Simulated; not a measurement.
# Si8La4Li4, a composed functional: a self-consistent calculation at fixed positions

Program: an electronic-structure code (development build), plane waves with its own PAW datasets. The cell is a known structure type with other elements put in, at an estimated volume. It was generated, and needn't be a real material.

## Input

Lengths are in Å, energies in eV and positions fractional. Keys for the starting density, mixing and convergence are left out.

```yaml
crystal:
  lattice:
    - [7.668166, 0.0, 0.0]
    - [0.0, 3.917896, 0.0]
    - [0.0, 0.0, 10.63605]
  atoms:
    - { symbol: Si, position: [0.21739, 0.25, 0.07] }
    - { symbol: Si, position: [0.28261, 0.75, 0.57] }
    - { symbol: Si, position: [0.71739, 0.25, 0.43] }
    - { symbol: Si, position: [0.78261, 0.75, 0.93] }
    - { symbol: Si, position: [0.15898, 0.25, 0.68103] }
    - { symbol: Si, position: [0.34102, 0.75, 0.18103] }
    - { symbol: Si, position: [0.65898, 0.25, 0.81897] }
    - { symbol: Si, position: [0.84102, 0.75, 0.31897] }
    - { symbol: La, position: [0.14121, 0.25, 0.36643] }
    - { symbol: La, position: [0.35879, 0.75, 0.86643] }
    - { symbol: La, position: [0.64121, 0.25, 0.13357] }
    - { symbol: La, position: [0.85879, 0.75, 0.63357] }
    - { symbol: Li, position: [0.4941, 0.25, 0.6134] }
    - { symbol: Li, position: [0.0059, 0.75, 0.1134] }
    - { symbol: Li, position: [0.9941, 0.25, 0.8866] }
    - { symbol: Li, position: [0.5059, 0.75, 0.3866] }
kpoints:
  mp_grid: { grid: [3, 5, 2], shift: [0.0, 0.5, 0.5] }
magnetization:
  spin_polarized: false
scf:
  occupations: { method: cold, width: 0.0161 }
  lower_state_search: "off"
hamiltonian:
  pseudopotentials: { kind: paw }
  xc: { exchange: r2scan, correlation: pbe }
basis:
  ecutwfc: 500
```

## Result

- Free energy: -31000.6169 eV per cell, -1937.5386 eV per atom (its zero depends on the PAW datasets)
- Energy extrapolated to zero smearing: -31000.6170 eV per cell
- Valence electrons: 88
- k-points at the start of the run: 6
- Spin: not polarised

Electrons near each atom are the smooth valence density's integral over a sphere (radii in Å: Si 1.40, La 1.40, Li 1.40). The spheres may overlap, only waves up to 11 Å⁻¹ are summed, and the values aren't ionic charges.

| Atom | Electrons |
|---|---|
| Si 1 | 3.40 |
| Si 2 | 3.40 |
| Si 3 | 3.40 |
| Si 4 | 3.40 |
| Si 5 | 3.42 |
| Si 6 | 3.42 |
| Si 7 | 3.42 |
| Si 8 | 3.42 |
| La 9 | 8.23 |
| La 10 | 8.23 |
| La 11 | 8.23 |
| La 12 | 8.23 |
| Li 13 | 2.96 |
| Li 14 | 2.96 |
| Li 15 | 2.96 |
| Li 16 | 2.96 |

Long-wave Fourier components of the smooth valence density, as the integral over the cell of the density times exp(-iG·r), in electrons:

| h k l | d, Å | Re | Im |
|---|---|---|---|
| 1 0 1 | 6.220 | -6.90 | 0.00 |
| 1 0 -1 | 6.220 | -6.90 | 0.00 |
| 0 0 2 | 5.318 | -2.02 | 0.00 |
| 1 0 2 | 4.370 | 7.23 | 0.00 |
| 1 0 -2 | 4.370 | -7.23 | 0.00 |
| 2 0 0 | 3.834 | -5.84 | 0.00 |
| 0 1 1 | 3.676 | -6.68 | 0.00 |
| 0 1 -1 | 3.676 | 6.68 | 0.00 |
| 2 0 1 | 3.607 | -11.5 | 0.00 |
| 2 0 -1 | 3.607 | 11.5 | 0.00 |
| 1 1 1 | 3.315 | 6.47 | 0.00 |
| 1 1 -1 | 3.315 | 6.47 | 0.00 |
| 1 -1 1 | 3.315 | -6.47 | 0.00 |
| 1 -1 -1 | 3.315 | -6.47 | 0.00 |

This state isn't known to be the ground state.
